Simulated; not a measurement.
# Ni6C2, r2SCAN: a self-consistent calculation at fixed positions

Program: an electronic-structure code (development build), plane waves with its own PAW datasets. The cell is strained, with displaced atoms. It was generated, and needn't be a real material.

## Input

Lengths are in Å, energies in eV and positions fractional. Keys for the starting density, mixing and convergence are left out.

```yaml
crystal:
  lattice:
    - [4.714733, -0.014626, -0.12251]
    - [-2.370033, 3.906211, 0.039078]
    - [-2.477471, 1.282724, 4.395084]
  atoms:
    - { symbol: Ni, position: [0.600896, 0.800657, 0.782387] }
    - { symbol: Ni, position: [0.30847, 0.10275, 0.738221] }
    - { symbol: Ni, position: [0.902021, 0.354119, 0.718174] }
    - { symbol: Ni, position: [0.481384, 0.287642, 0.264758] }
    - { symbol: Ni, position: [0.802645, 0.907201, 0.251427] }
    - { symbol: Ni, position: [0.06443, 0.580935, 0.264475] }
    - { symbol: C, position: [0.001313, 0.959472, 0.043032] }
    - { symbol: C, position: [0.484743, 0.51301, 0.469107] }
kpoints:
  mp_grid: { grid: [5, 5, 4], shift: [0.0, 0.0, 0.0] }
magnetization:
  spin_polarized: false
scf:
  occupations: { method: tetrahedron }
  lower_state_search: "off"
hamiltonian:
  pseudopotentials: { kind: paw }
  xc: r2scan
basis:
  ecutwfc: 500
```

## Result

- Free energy: -35570.9621 eV per cell, -4446.3703 eV per atom (its zero depends on the PAW datasets)
- Valence electrons: 116
- k-points at the start of the run: 51
- Spin: not polarised

Electrons near each atom are the smooth valence density's integral over a sphere (radii in Å: Ni 1.38, C 1.06). The spheres may overlap, only waves up to 11 Å⁻¹ are summed, and the values aren't ionic charges.

| Atom | Electrons |
|---|---|
| Ni 1 | 18.60 |
| Ni 2 | 18.09 |
| Ni 3 | 18.42 |
| Ni 4 | 18.40 |
| Ni 5 | 18.74 |
| Ni 6 | 18.75 |
| C 7 | 4.81 |
| C 8 | 4.17 |

Long-wave Fourier components of the smooth valence density, as the integral over the cell of the density times exp(-iG·r), in electrons:

| h k l | d, Å | Re | Im |
|---|---|---|---|
| 0 0 1 | 4.337 | -4.15 | -1.92 |
| 1 -1 -1 | 3.905 | 14.8 | 12.2 |
| 1 0 0 | 3.786 | -1.45 | 9.82 |
| 0 1 0 | 3.746 | 3.36 | -4.76 |
| 1 0 -1 | 3.500 | -2.25 | 10.8 |
| 1 -1 0 | 3.375 | 1.80 | -2.31 |
| 0 1 1 | 3.327 | 15.6 | 17.6 |
| 1 -1 -2 | 2.584 | 8.63 | -1.51 |
| 0 1 -1 | 2.512 | -0.45 | -3.74 |
| 1 0 1 | 2.468 | 2.48 | -5.88 |
| 2 -1 -1 | 2.355 | -28.4 | 9.87 |
| 1 -2 -1 | 2.282 | -29.3 | 7.28 |
| 1 1 0 | 2.269 | -25.1 | 7.98 |
| 1 0 -2 | 2.237 | 1.78 | 1.29 |

This state isn't known to be the ground state. Spin polarisation was switched off, and a magnetic state may lie much lower.
